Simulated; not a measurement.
# SnLuAu, a composed functional: a self-consistent calculation at fixed positions

Program: an electronic-structure code (development build), plane waves with its own PAW datasets. The cell matches entry 1510228 of the Crystallography Open Database, at 1.029 times its volume per atom.

## Input

Lengths are in Å, energies in eV and positions fractional. Keys for the starting density, mixing and convergence are left out.

```yaml
crystal:
  lattice:
    - [0.0, 3.313675, 3.313675]
    - [3.313675, 0.0, 3.313675]
    - [3.313675, 3.313675, 0.0]
  atoms:
    - { symbol: Sn, position: [0.0, 0.0, 0.0] }
    - { symbol: Lu, position: [0.5, 0.5, 0.5] }
    - { symbol: Au, position: [0.25, 0.25, 0.25] }
kpoints:
  mp_grid: { grid: [5, 5, 5], shift: [0.0, 0.0, 0.0] }
magnetization:
  spin_polarized: false
scf:
  occupations: { method: fermi_dirac }
  lower_state_search: "off"
hamiltonian:
  pseudopotentials: { kind: paw }
  xc: { exchange: { slater: 0.53, pbe: 0.47 }, correlation: pbe }
basis:
  ecutwfc: 420
```

## Result

- Free energy: -33430.8952 eV per cell, -11143.6317 eV per atom (its zero depends on the PAW datasets)
- Energy extrapolated to zero smearing: -33430.8881 eV per cell
- Valence electrons: 58
- k-points at the start of the run: 10
- Spin: not polarised

Electrons near each atom are the smooth valence density's integral over a sphere (radii in Å: Sn 1.40, Lu 1.40, Au 1.40). The spheres may overlap, only waves up to 11 Å⁻¹ are summed, and the values aren't ionic charges.

| Atom | Electrons |
|---|---|
| Sn 1 | 12.29 |
| Lu 2 | 22.87 |
| Au 3 | 18.00 |

Long-wave Fourier components of the smooth valence density, as its integral over the cell times exp(-iG·r), in electrons:

| h k l | d, Å | Re | Im |
|---|---|---|---|
| 0 0 1 | 3.826 | -9.59 | -14.0 |
| 0 1 0 | 3.826 | -9.59 | -14.0 |
| 1 0 0 | 3.826 | -9.59 | -14.0 |
| 1 1 1 | 3.826 | -9.59 | 14.0 |
| 0 1 1 | 3.314 | 14.3 | 0.00 |
| 1 0 1 | 3.314 | 14.3 | 0.00 |
| 1 1 0 | 3.314 | 14.3 | 0.00 |
| 1 2 1 | 2.343 | 29.6 | 0.00 |
| 2 1 1 | 2.343 | 29.6 | 0.00 |
| 0 1 -1 | 2.343 | 29.6 | 0.00 |
| 1 0 -1 | 2.343 | 29.6 | 0.00 |
| 1 1 2 | 2.343 | 29.6 | 0.00 |
| 1 -1 0 | 2.343 | 29.6 | 0.00 |
| 0 1 2 | 1.998 | -7.37 | 6.87 |

This state isn't known to be the ground state.
